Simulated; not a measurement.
# Sn2Lu2Au2, a composed functional: a self-consistent calculation at fixed positions

Program: an electronic-structure code (development build), plane waves with its own PAW datasets. The cell is strained, with displaced atoms. It was generated, and needn't be a real material.

## Input

Lengths are in Å, energies in eV and positions fractional. Keys for the starting density, mixing and convergence are left out.

```yaml
crystal:
  lattice:
    - [-3.327217, 0.142843, 3.095645]
    - [3.308299, 0.110583, 3.076727]
    - [-0.03226, 6.557351, 0.253426]
  atoms:
    - { symbol: Sn, position: [0.04367, 0.037119, 0.990917] }
    - { symbol: Sn, position: [0.465056, 0.526752, 0.513585] }
    - { symbol: Lu, position: [0.990808, 0.012863, 0.483456] }
    - { symbol: Lu, position: [0.507107, 0.49689, 0.995365] }
    - { symbol: Au, position: [0.957644, 0.488538, 0.246336] }
    - { symbol: Au, position: [0.524897, 0.000243, 0.750252] }
kpoints:
  mp_grid: { grid: [2, 2, 2], shift: [0, 0, 0] }
magnetization:
  spin_polarized: false
scf:
  occupations: { method: fermi_dirac }
hamiltonian:
  pseudopotentials: { kind: paw }
  xc: { preset: r2scan0, exx: 0.16 }
basis:
  ecutwfc: 500
```

## Result

The hybrid ran on the mesh above. Its free energy and density were then corrected to a 4×4×3 mesh, by adding the change that an r2SCAN run showed between the two meshes.

- Free energy: -67886.0603 eV per cell, -11314.3434 eV per atom (its zero depends on the PAW datasets)
- Valence electrons: 116
- k-points at the start of the run: 8
- Spin: not polarised

Electrons near each atom are the smooth valence density's integral over a sphere (radii in Å: Sn 1.40, Lu 1.40, Au 1.40). The spheres may overlap, only waves up to 11 Å⁻¹ are summed, and the values aren't ionic charges.

| Atom | Electrons |
|---|---|
| Sn 1 | 12.46 |
| Sn 2 | 12.43 |
| Lu 3 | 22.99 |
| Lu 4 | 22.99 |
| Au 5 | 18.21 |
| Au 6 | 18.25 |

Long-wave Fourier components of the smooth valence density, as the integral over the cell of the density times exp(-iG·r), in electrons:

| h k l | d, Å | Re | Im |
|---|---|---|---|
| 0 0 1 | 6.541 | 0.56 | 0.07 |
| 1 0 0 | 4.526 | -0.48 | 3.29 |
| 0 1 0 | 4.502 | -0.21 | -3.88 |
| 1 0 1 | 3.840 | -17.4 | -31.0 |
| 0 1 1 | 3.801 | -20.8 | 22.4 |
| 0 1 -1 | 3.622 | -18.4 | -26.9 |
| 1 0 -1 | 3.614 | -21.0 | 28.5 |
| 1 -1 0 | 3.318 | 28.1 | 3.90 |
| 0 0 2 | 3.271 | 27.8 | 3.75 |
| 1 1 0 | 3.079 | 27.3 | -6.54 |
| 1 -1 1 | 2.970 | -3.45 | -7.15 |
| 1 -1 -1 | 2.948 | 4.53 | -6.62 |
| 1 1 1 | 2.875 | -6.55 | -5.07 |
| 1 0 2 | 2.736 | -0.26 | -2.59 |

This state isn't known to be the ground state.
